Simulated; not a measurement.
# Ca8H8Br8, r2SCAN: a self-consistent calculation at fixed positions

Program: an electronic-structure code (development build), plane waves with its own PAW datasets. The cell is disordered. It was generated, and needn't be a real material.

## Input

Lengths are in Å, energies in eV and positions fractional. Keys for the starting density, mixing and convergence are left out.

```yaml
crystal:
  lattice:
    - [7.487711, -1.551777, 2.023852]
    - [0.784575, 8.328971, 1.295146]
    - [0.546363, 1.134946, 7.716955]
  atoms:
    - { symbol: Ca, position: [0.224359, 0.550063, 0.050423] }
    - { symbol: Ca, position: [0.617828, 0.934511, 0.044507] }
    - { symbol: Ca, position: [0.597463, 0.239744, 0.592305] }
    - { symbol: Ca, position: [0.285507, 0.164512, 0.018083] }
    - { symbol: Ca, position: [0.11067, 0.963973, 0.572889] }
    - { symbol: Ca, position: [0.852383, 0.069089, 0.289715] }
    - { symbol: Ca, position: [0.468417, 0.613313, 0.592342] }
    - { symbol: Ca, position: [0.974389, 0.247761, 0.798268] }
    - { symbol: H, position: [0.902507, 0.528935, 0.295512] }
    - { symbol: H, position: [0.41111, 0.896977, 0.471378] }
    - { symbol: H, position: [0.061093, 0.479819, 0.388557] }
    - { symbol: H, position: [0.34994, 0.921513, 0.30434] }
    - { symbol: H, position: [0.897775, 0.715849, 0.27913] }
    - { symbol: H, position: [0.426784, 0.976784, 0.844324] }
    - { symbol: H, position: [0.698168, 0.717375, 0.279782] }
    - { symbol: H, position: [0.803003, 0.038977, 0.622054] }
    - { symbol: Br, position: [0.96687, 0.601463, 0.826885] }
    - { symbol: Br, position: [0.484551, 0.144035, 0.295176] }
    - { symbol: Br, position: [0.844216, 0.540511, 0.566965] }
    - { symbol: Br, position: [0.724303, 0.780918, 0.733412] }
    - { symbol: Br, position: [0.552471, 0.555395, 0.177234] }
    - { symbol: Br, position: [0.263591, 0.337253, 0.419335] }
    - { symbol: Br, position: [0.143701, 0.747735, 0.321039] }
    - { symbol: Br, position: [0.636861, 0.385429, 0.937164] }
kpoints:
  mp_grid: { grid: [3, 3, 3], shift: [0.0, 0.0, 0.5] }
magnetization:
  spin_polarized: false
scf:
  occupations: { method: cold, width: 0.2036 }
  lower_state_search: "off"
hamiltonian:
  pseudopotentials: { kind: paw }
  xc: r2scan
basis:
  ecutwfc: 500
```

## Result

- Free energy: -37043.7297 eV per cell, -1543.4887 eV per atom (its zero depends on the PAW datasets)
- Energy extrapolated to zero smearing: -37043.7254 eV per cell
- Valence electrons: 144
- k-points at the start of the run: 14
- Spin: not polarised

Electrons near each atom are the smooth valence density's integral over a sphere (radii in Å: Ca 1.40, H 0.66, Br 1.40). The spheres may overlap, only waves up to 11 Å⁻¹ are summed, and the values aren't ionic charges.

| Atom | Electrons |
|---|---|
| Ca 1 | 8.38 |
| Ca 2 | 8.41 |
| Ca 3 | 8.39 |
| Ca 4 | 8.44 |
| Ca 5 | 8.39 |
| Ca 6 | 8.38 |
| Ca 7 | 8.36 |
| Ca 8 | 8.41 |
| H 9 | 0.54 |
| H 10 | 0.61 |
| H 11 | 0.54 |
| H 12 | 0.59 |
| H 13 | 0.50 |
| H 14 | 0.61 |
| H 15 | 0.57 |
| H 16 | 0.62 |
| Br 17 | 6.26 |
| Br 18 | 6.35 |
| Br 19 | 6.39 |
| Br 20 | 6.27 |
| Br 21 | 6.26 |
| Br 22 | 6.25 |
| Br 23 | 6.17 |
| Br 24 | 6.27 |

Long-wave Fourier components of the smooth valence density, as its integral over the cell times exp(-iG·r), in electrons:

| h k l | d, Å | Re | Im |
|---|---|---|---|
| 0 1 0 | 7.960 | -3.58 | -6.77 |
| 1 0 0 | 7.462 | -6.01 | 3.25 |
| 0 0 1 | 7.051 | -3.80 | 0.82 |
| 0 1 1 | 6.459 | -1.12 | -11.6 |
| 1 0 1 | 6.239 | -15.9 | 6.50 |
| 1 -1 0 | 5.967 | 4.33 | -0.38 |
| 1 1 1 | 5.330 | -0.64 | -0.11 |
| 1 1 0 | 5.038 | -0.05 | 6.29 |
| 1 -1 1 | 4.577 | 0.17 | 11.9 |
| 0 1 -1 | 4.573 | -3.40 | 4.33 |
| 1 -1 -1 | 4.533 | -7.89 | 9.40 |
| 1 0 -1 | 4.452 | 5.52 | -9.36 |
| 0 2 1 | 4.103 | -0.92 | -11.5 |
| 0 2 0 | 3.980 | 4.79 | -17.7 |

This state isn't known to be the ground state.
